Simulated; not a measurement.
# Ho2Cu2As4, r2SCAN: a self-consistent calculation at fixed positions

Program: an electronic-structure code (development build), plane waves with its own PAW datasets. The cell is a slab in vacuum. It was generated, and needn't be a real material.

## Input

Lengths are in Å, energies in eV and positions fractional. Keys for the starting density, mixing and convergence are left out.

```yaml
crystal:
  lattice:
    - [9.685932, 0.0, 0.0]
    - [-0.011447, -3.820949, 0.0]
    - [0.0, 0.0, 18.98523438]
  atoms:
    - { symbol: Ho, position: [0.242942, 0.241412, 0.45074699] }
    - { symbol: Ho, position: [0.76016, 0.730507, 0.54926323] }
    - { symbol: Cu, position: [0.504866, 0.258581, 0.55228364] }
    - { symbol: Cu, position: [0.501606, 0.737136, 0.45255758] }
    - { symbol: As, position: [0.004319, 0.249465, 0.55054073] }
    - { symbol: As, position: [0.000558, 0.752201, 0.44771636] }
    - { symbol: As, position: [0.340413, 0.753968, 0.54896061] }
    - { symbol: As, position: [0.65868, 0.249212, 0.44796982] }
kpoints:
  mp_grid: { grid: [2, 5, 1], shift: [0.5, 0.0, 0.0] }
magnetization:
  spin_polarized: true
scf:
  occupations: { method: fermi_dirac, width: 0.0274 }
hamiltonian:
  pseudopotentials: { kind: paw }
  xc: r2scan
efield:
  axis: 3
  dipole_correction: true
basis:
  ecutwfc: 500
```

## Result

- Free energy: -55385.9289 eV per cell, -6923.2411 eV per atom (its zero depends on the PAW datasets)
- Energy extrapolated to zero smearing: -55385.9178 eV per cell
- Valence electrons: 140
- k-points at the start of the run: 5
- Spin: collinear
- Total spin moment of the cell: about 7.3 μB

Electrons near each atom are the smooth valence density's integral over a sphere (radii in Å: Ho 1.40, Cu 1.40, As 1.40). The spheres may overlap, only waves up to 11 Å⁻¹ are summed, and the values aren't ionic charges. The spin moments are the program's own, from other spheres that don't overlap.

| Atom | Electrons | Spin moment, μB |
|---|---|---|
| Ho 1 | 18.86 | 3.65 |
| Ho 2 | 18.84 | 3.63 |
| Cu 3 | 18.57 | 0.01 |
| Cu 4 | 18.66 | 0.01 |
| As 5 | 13.93 | -0.03 |
| As 6 | 13.92 | -0.04 |
| As 7 | 14.15 | 0.00 |
| As 8 | 14.12 | 0.00 |

Long-wave Fourier components of the smooth valence density, as the integral over the cell of the density times exp(-iG·r), in electrons:

| h k l | d, Å | Re | Im |
|---|---|---|---|
| 0 0 1 | 18.985 | -132 | 0.12 |
| 1 0 0 | 9.686 | -21.6 | 0.25 |
| 0 0 2 | 9.493 | 108 | -0.21 |
| 1 0 1 | 8.628 | 16.4 | -0.56 |
| 1 0 -1 | 8.628 | 24.7 | 0.25 |
| 1 0 2 | 6.780 | -9.69 | 0.57 |
| 1 0 -2 | 6.780 | -25.1 | -0.73 |
| 0 0 3 | 6.328 | -74.5 | 0.25 |
| 1 0 3 | 5.298 | 2.39 | -0.22 |
| 1 0 -3 | 5.298 | 23.0 | 1.01 |
| 2 0 0 | 4.843 | 14.7 | -1.56 |
| 0 0 4 | 4.746 | 36.4 | -0.20 |
| 2 0 1 | 4.693 | -21.6 | 1.80 |
| 2 0 -1 | 4.693 | -5.95 | 0.99 |

This state isn't known to be the ground state. An open f shell has many self-consistent states, and a run often ends in a higher one.
